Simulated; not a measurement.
# Cs2FeF6Na, a composed functional: a self-consistent calculation at fixed positions

Program: an electronic-structure code (development build), plane waves with its own PAW datasets. The cell is strained, with displaced atoms. It was generated, and needn't be a real material.

## Input

Lengths are in Å, energies in eV and positions fractional. Keys for the starting density, mixing and convergence are left out.

```yaml
crystal:
  lattice:
    - [-0.002414, 4.284599, 4.282397]
    - [4.278699, -0.001332, 4.281315]
    - [4.278181, 4.282999, -0.000814]
  atoms:
    - { symbol: Cs, position: [0.252433, 0.243501, 0.257103] }
    - { symbol: Cs, position: [0.742033, 0.746753, 0.762458] }
    - { symbol: Fe, position: [0.995897, 0.000616, 0.007157] }
    - { symbol: F, position: [0.775327, 0.225013, 0.225277] }
    - { symbol: F, position: [0.220744, 0.779994, 0.221894] }
    - { symbol: F, position: [0.222796, 0.768223, 0.781325] }
    - { symbol: F, position: [0.781752, 0.212615, 0.778385] }
    - { symbol: F, position: [0.216505, 0.226169, 0.771176] }
    - { symbol: F, position: [0.782055, 0.777931, 0.215604] }
    - { symbol: Na, position: [0.491159, 0.513113, 0.503271] }
kpoints:
  mp_grid: { grid: [4, 4, 4], shift: [0.0, 0.0, 0.0] }
magnetization:
  spin_polarized: false
scf:
  occupations: { method: fermi_dirac }
  lower_state_search: "off"
hamiltonian:
  pseudopotentials: { kind: paw }
  xc: { exchange: pbe, correlation: none }
basis:
  ecutwfc: 420
```

## Result

- Free energy: -21909.9820 eV per cell, -2190.9982 eV per atom (its zero depends on the PAW datasets)
- Energy extrapolated to zero smearing: -21909.8482 eV per cell
- Valence electrons: 85
- k-points at the start of the run: 36
- Spin: not polarised

Electrons near each atom are the smooth valence density's integral over a sphere (radii in Å: Cs 1.40, Fe 1.40, F 0.96, Na 1.40). The spheres may overlap, only waves up to 11 Å⁻¹ are summed, and the values aren't ionic charges.

| Atom | Electrons |
|---|---|
| Cs 1 | 6.74 |
| Cs 2 | 6.74 |
| Fe 3 | 16.62 |
| F 4 | 6.71 |
| F 5 | 6.72 |
| F 6 | 6.70 |
| F 7 | 6.71 |
| F 8 | 6.71 |
| F 9 | 6.72 |
| Na 10 | 8.30 |

Long-wave Fourier components of the smooth valence density, as the integral over the cell of the density times exp(-iG·r), in electrons:

| h k l | d, Å | Re | Im |
|---|---|---|---|
| 1 0 0 | 4.947 | 12.8 | -0.10 |
| 0 1 0 | 4.945 | 12.6 | 0.66 |
| 0 0 1 | 4.944 | 12.9 | -0.39 |
| 1 1 1 | 4.943 | 12.4 | 0.19 |
| 1 0 1 | 4.285 | 23.8 | 0.95 |
| 1 1 0 | 4.282 | 23.8 | 0.24 |
| 0 1 1 | 4.280 | 23.4 | -0.47 |
| 1 -1 0 | 3.029 | 14.3 | 1.85 |
| 2 1 1 | 3.029 | 14.5 | -0.20 |
| 0 1 -1 | 3.029 | 14.4 | 1.39 |
| 1 0 -1 | 3.028 | 14.3 | 1.81 |
| 1 1 2 | 3.027 | 14.0 | -0.84 |
| 1 2 1 | 3.026 | 14.0 | -1.15 |
| 2 0 1 | 2.584 | 2.82 | -0.31 |

This state isn't known to be the ground state. Spin polarisation was switched off, and a magnetic state may lie much lower.
